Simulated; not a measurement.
# Sm2Cs2Se6Pd2, PBE: a self-consistent calculation at fixed positions

Program: an electronic-structure code (development build), plane waves with its own PAW datasets. The cell is a known structure type with other elements put in, then strained and with its atoms displaced. It was generated, and needn't be a real material.

## Input

Lengths are in Å, energies in eV and positions fractional. Keys for the starting density, mixing and convergence are left out.

```yaml
crystal:
  lattice:
    - [4.144354, -0.035443, -0.039507]
    - [2.138748, -7.817359, -0.038993]
    - [0.104593, -0.027117, -11.158749]
  atoms:
    - { symbol: Sm, position: [0.001183, 0.012437, 0.004532] }
    - { symbol: Sm, position: [0.990122, 0.003701, 0.506291] }
    - { symbol: Cs, position: [0.706807, 0.528748, 0.751585] }
    - { symbol: Cs, position: [0.246179, 0.484219, 0.247736] }
    - { symbol: Se, position: [0.334968, 0.251064, 0.932251] }
    - { symbol: Se, position: [0.655447, 0.730166, 0.454631] }
    - { symbol: Se, position: [0.663006, 0.760027, 0.060872] }
    - { symbol: Se, position: [0.367487, 0.239607, 0.568882] }
    - { symbol: Se, position: [0.06683, 0.880079, 0.73861] }
    - { symbol: Se, position: [0.939988, 0.107086, 0.234033] }
    - { symbol: Pd, position: [0.479256, 0.08574, 0.757825] }
    - { symbol: Pd, position: [0.551019, 0.901316, 0.25157] }
kpoints:
  mp_grid: { grid: [5, 3, 2], shift: [0.0, 0.5, 0.0] }
magnetization:
  spin_polarized: false
scf:
  occupations: { method: fermi_dirac }
  lower_state_search: "off"
hamiltonian:
  pseudopotentials: { kind: paw }
  xc: pbe
basis:
  ecutwfc: 420
```

## Result

- Free energy: -74595.4958 eV per cell, -6216.2913 eV per atom (its zero depends on the PAW datasets)
- Energy extrapolated to zero smearing: -74594.7760 eV per cell
- Valence electrons: 182
- k-points at the start of the run: 16
- Spin: not polarised

Electrons near each atom are the smooth valence density's integral over a sphere (radii in Å: Sm 1.40, Cs 1.40, Se 1.40, Pd 1.40). The spheres may overlap, only waves up to 11 Å⁻¹ are summed, and the values aren't ionic charges.

| Atom | Electrons |
|---|---|
| Sm 1 | 13.73 |
| Sm 2 | 13.66 |
| Cs 3 | 6.71 |
| Cs 4 | 6.70 |
| Se 5 | 15.13 |
| Se 6 | 14.94 |
| Se 7 | 15.08 |
| Se 8 | 15.08 |
| Se 9 | 15.02 |
| Se 10 | 15.05 |
| Pd 11 | 17.36 |
| Pd 12 | 17.25 |

Long-wave Fourier components of the smooth valence density, as its integral over the cell times exp(-iG·r), in electrons:

| h k l | d, Å | Re | Im |
|---|---|---|---|
| 0 0 1 | 11.157 | 0.87 | 2.95 |
| 0 1 0 | 7.799 | 64.4 | 1.14 |
| 0 1 1 | 6.406 | 20.9 | -2.64 |
| 0 1 -1 | 6.378 | -16.1 | -4.06 |
| 0 0 2 | 5.579 | -5.23 | -7.14 |
| 0 1 2 | 4.547 | -8.68 | -5.99 |
| 0 1 -2 | 4.527 | -12.8 | 5.60 |
| 1 1 0 | 4.021 | -22.1 | 1.55 |
| 1 0 0 | 3.988 | -11.8 | 3.56 |
| 0 2 0 | 3.899 | -5.40 | -4.70 |
| 1 1 1 | 3.807 | -20.9 | -0.62 |
| 1 0 1 | 3.775 | 24.4 | -5.11 |
| 1 1 -1 | 3.760 | 16.4 | -0.12 |
| 1 0 -1 | 3.735 | -19.7 | 2.11 |

This state isn't known to be the ground state.
